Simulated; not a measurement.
# SiTm, a composed functional: a self-consistent calculation at fixed positions

Program: an electronic-structure code (development build), plane waves with its own PAW datasets. The cell is a known structure type with other elements put in, then strained and with its atoms displaced. It was generated, and needn't be a real material.

## Input

Lengths are in Å, energies in eV and positions fractional. Keys for the starting density, mixing and convergence are left out.

```yaml
crystal:
  lattice:
    - [0.069737, 2.775932, 2.804367]
    - [2.930435, 0.053514, 2.82059]
    - [2.953213, 2.814933, 0.030736]
  atoms:
    - { symbol: Si, position: [0.512293, 0.481462, 0.457497] }
    - { symbol: Tm, position: [0.028041, 0.006374, 0.018193], spin: 2.0 }
kpoints:
  mp_grid: { grid: [3, 3, 3], shift: [0, 0, 0] }
magnetization:
  spin_polarized: true
scf:
  occupations: { method: fermi_dirac }
hamiltonian:
  pseudopotentials: { kind: paw }
  xc:
    exchange: pbe
    correlation: pbe
    exx: { coeff: 0.155, omega: 0.113 }
basis:
  ecutwfc: 420
```

## Result

The hybrid ran on the mesh above. Its free energy and density were then corrected to a 6×6×6 mesh, by adding the change that a PBE run showed between the two meshes.

- Free energy: -13546.9730 eV per cell, -6773.4865 eV per atom (its zero depends on the PAW datasets)
- Valence electrons: 27
- k-points at the start of the run: 14
- Spin: collinear
- Total spin moment of the cell: about 1.9 μB

Electrons near each atom are the smooth valence density's integral over a sphere (radii in Å: Si 1.40, Tm 1.40). The spheres may overlap, only waves up to 11 Å⁻¹ are summed, and the values aren't ionic charges. The spin moments are the program's own, from other spheres that don't overlap.

| Atom | Electrons | Spin moment, μB |
|---|---|---|
| Si 1 | 3.42 | 0.11 |
| Tm 2 | 20.81 | 2.01 |

Long-wave Fourier components of the smooth valence density, as its integral over the cell times exp(-iG·r), in electrons:

| h k l | d, Å | Re | Im |
|---|---|---|---|
| 1 1 1 | 3.317 | 14.2 | -5.83 |
| 0 0 1 | 3.270 | 14.9 | -2.24 |
| 0 1 0 | 3.235 | 14.9 | -0.81 |
| 1 0 0 | 3.212 | 14.6 | -2.75 |
| 0 1 1 | 2.905 | 16.0 | -1.94 |
| 1 1 0 | 2.797 | 15.4 | -3.13 |
| 1 0 1 | 2.768 | 14.9 | -4.01 |
| 1 1 2 | 2.037 | 10.5 | -4.99 |
| 1 2 1 | 2.032 | 10.8 | -4.20 |
| 1 0 -1 | 1.999 | 11.4 | -0.70 |
| 1 -1 0 | 1.972 | 11.2 | -1.52 |
| 2 1 1 | 1.972 | 9.89 | -5.46 |
| 0 1 -1 | 1.962 | 11.2 | 0.84 |
| 1 2 2 | 1.763 | 9.01 | -4.61 |

This state isn't known to be the ground state. An open f shell has many self-consistent states, and a run often ends in a higher one.
